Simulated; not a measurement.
# Ni2Gd2, PBE: a self-consistent calculation at fixed positions

Program: an electronic-structure code (development build), plane waves with its own PAW datasets. The cell matches entry 1523164 of the Crystallography Open Database, at 1.020 times its volume per atom.

## Input

Lengths are in Å, energies in eV and positions fractional. Keys for the starting density, mixing and convergence are left out.

```yaml
crystal:
  lattice:
    - [1.89441604, 5.19857153, 0.0]
    - [1.89441604, -5.19857153, 0.0]
    - [0.0, 0.0, -4.26998556]
  atoms:
    - { symbol: Ni, position: [0.4295, 0.5705, 0.75], spin: 4.0 }
    - { symbol: Ni, position: [0.5705, 0.4295, 0.25], spin: -4.0 }
    - { symbol: Gd, position: [0.1402, 0.8598, 0.75], spin: 0.53 }
    - { symbol: Gd, position: [0.8598, 0.1402, 0.25], spin: -0.53 }
kpoints:
  mp_grid: { grid: [5, 5, 4], shift: [0.0, 0.0, 0.0] }
magnetization:
  spin_polarized: true
scf:
  occupations: { method: cold, width: 0.1702 }
  lower_state_search: "off"
hamiltonian:
  pseudopotentials: { kind: paw }
  xc: pbe
basis:
  ecutwfc: 420
```

## Result

- Free energy: -30345.5123 eV per cell, -7586.3781 eV per atom (its zero depends on the PAW datasets)
- Valence electrons: 72
- Spin: collinear
- Total spin moment of the cell: about -14.5 μB

Electrons near each atom are the smooth valence density's integral over a sphere (radii in Å: Ni 1.38, Gd 1.40). The spheres may overlap, only waves up to 11 Å⁻¹ are summed, and the values aren't ionic charges. The spin moments are the program's own, from other spheres that don't overlap.

| Atom | Electrons | Spin moment, μB |
|---|---|---|
| Ni 1 | 17.62 | 0.03 |
| Ni 2 | 17.62 | 0.03 |
| Gd 3 | 15.70 | -7.01 |
| Gd 4 | 15.70 | -7.01 |

Long-wave Fourier components of the smooth valence density, as its integral over the cell times exp(-iG·r), in electrons:

| h k l | d, Å | Re | Im |
|---|---|---|---|
| 1 -1 0 | 5.199 | 15.1 | 0.00 |
| 0 1 0 | 3.560 | -11.4 | 0.00 |
| 1 0 0 | 3.560 | -11.4 | 0.00 |
| 1 -1 1 | 3.300 | -0.03 | 0.00 |
| 1 -1 -1 | 3.300 | 0.03 | 0.00 |
| 0 1 1 | 2.734 | -25.9 | 0.00 |
| 0 1 -1 | 2.734 | 25.9 | 0.00 |
| 1 0 1 | 2.734 | 25.9 | 0.00 |
| 1 0 -1 | 2.734 | -25.9 | 0.00 |
| 2 -2 0 | 2.599 | -22.0 | 0.00 |
| 1 -2 0 | 2.557 | -21.6 | 0.00 |
| 2 -1 0 | 2.557 | -21.6 | 0.00 |
| 2 -2 1 | 2.220 | -27.8 | 0.00 |
| 2 -2 -1 | 2.220 | 27.8 | 0.00 |

This state isn't known to be the ground state.
